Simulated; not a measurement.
# Ru4Ge4Lu4, PBE: a self-consistent calculation at fixed positions

Program: an electronic-structure code (development build), plane waves with its own PAW datasets. The cell is strained, with displaced atoms. It was generated, and needn't be a real material.

## Input

Lengths are in Å, energies in eV and positions fractional. Keys for the starting density, mixing and convergence are left out.

```yaml
crystal:
  lattice:
    - [6.90577, -0.060816, 0.006524]
    - [-0.037697, 4.163083, -0.001099]
    - [0.006937, -0.001886, 7.248358]
  atoms:
    - { symbol: Ru, position: [0.165722, 0.248804, 0.581712] }
    - { symbol: Ru, position: [0.342584, 0.726745, 0.079384] }
    - { symbol: Ru, position: [0.684333, 0.195932, 0.9266] }
    - { symbol: Ru, position: [0.850722, 0.690925, 0.452212] }
    - { symbol: Ge, position: [0.813825, 0.289706, 0.61469] }
    - { symbol: Ge, position: [0.714733, 0.706094, 0.101942] }
    - { symbol: Ge, position: [0.307785, 0.233333, 0.871573] }
    - { symbol: Ge, position: [0.22696, 0.773436, 0.401313] }
    - { symbol: Lu, position: [0.485983, 0.254179, 0.30246] }
    - { symbol: Lu, position: [0.020857, 0.725632, 0.812004] }
    - { symbol: Lu, position: [0.017447, 0.286106, 0.184885] }
    - { symbol: Lu, position: [0.509482, 0.772872, 0.696579] }
kpoints:
  mp_grid: { grid: [3, 4, 3], shift: [0.0, 0.5, 0.0] }
magnetization:
  spin_polarized: false
scf:
  occupations: { method: fermi_dirac, width: 0.0981 }
  lower_state_search: "off"
hamiltonian:
  pseudopotentials: { kind: paw }
  xc: pbe
basis:
  ecutwfc: 420
```

## Result

- Free energy: -99629.9152 eV per cell, -8302.4929 eV per atom (its zero depends on the PAW datasets)
- Energy extrapolated to zero smearing: -99629.7784 eV per cell
- Valence electrons: 220
- k-points at the start of the run: 18
- Spin: not polarised

Electrons near each atom are the smooth valence density's integral over a sphere (radii in Å: Ru 1.40, Ge 1.40, Lu 1.40). The spheres may overlap, only waves up to 11 Å⁻¹ are summed, and the values aren't ionic charges.

| Atom | Electrons |
|---|---|
| Ru 1 | 15.51 |
| Ru 2 | 15.41 |
| Ru 3 | 15.41 |
| Ru 4 | 15.56 |
| Ge 5 | 13.94 |
| Ge 6 | 13.36 |
| Ge 7 | 13.48 |
| Ge 8 | 13.45 |
| Lu 9 | 23.05 |
| Lu 10 | 23.09 |
| Lu 11 | 22.99 |
| Lu 12 | 23.06 |

Long-wave Fourier components of the smooth valence density, as its integral over the cell times exp(-iG·r), in electrons:

| h k l | d, Å | Re | Im |
|---|---|---|---|
| 0 0 1 | 7.248 | 1.19 | 5.15 |
| 1 0 0 | 6.905 | 1.40 | -6.19 |
| 1 0 1 | 5.004 | -7.64 | 4.91 |
| 1 0 -1 | 4.995 | -0.49 | -0.72 |
| 0 1 0 | 4.163 | -10.4 | -0.27 |
| 0 0 2 | 3.624 | -21.0 | -4.51 |
| 0 1 -1 | 3.611 | 25.9 | -8.10 |
| 0 1 1 | 3.609 | -23.0 | 7.77 |
| 1 -1 0 | 3.593 | -11.4 | -3.43 |
| 1 1 0 | 3.537 | -14.2 | -7.33 |
| 2 0 0 | 3.453 | 17.7 | 2.14 |
| 1 -1 1 | 3.221 | -5.09 | 2.65 |
| 1 -1 -1 | 3.218 | 0.31 | 12.0 |
| 1 0 2 | 3.212 | 18.2 | 4.06 |

This state isn't known to be the ground state.
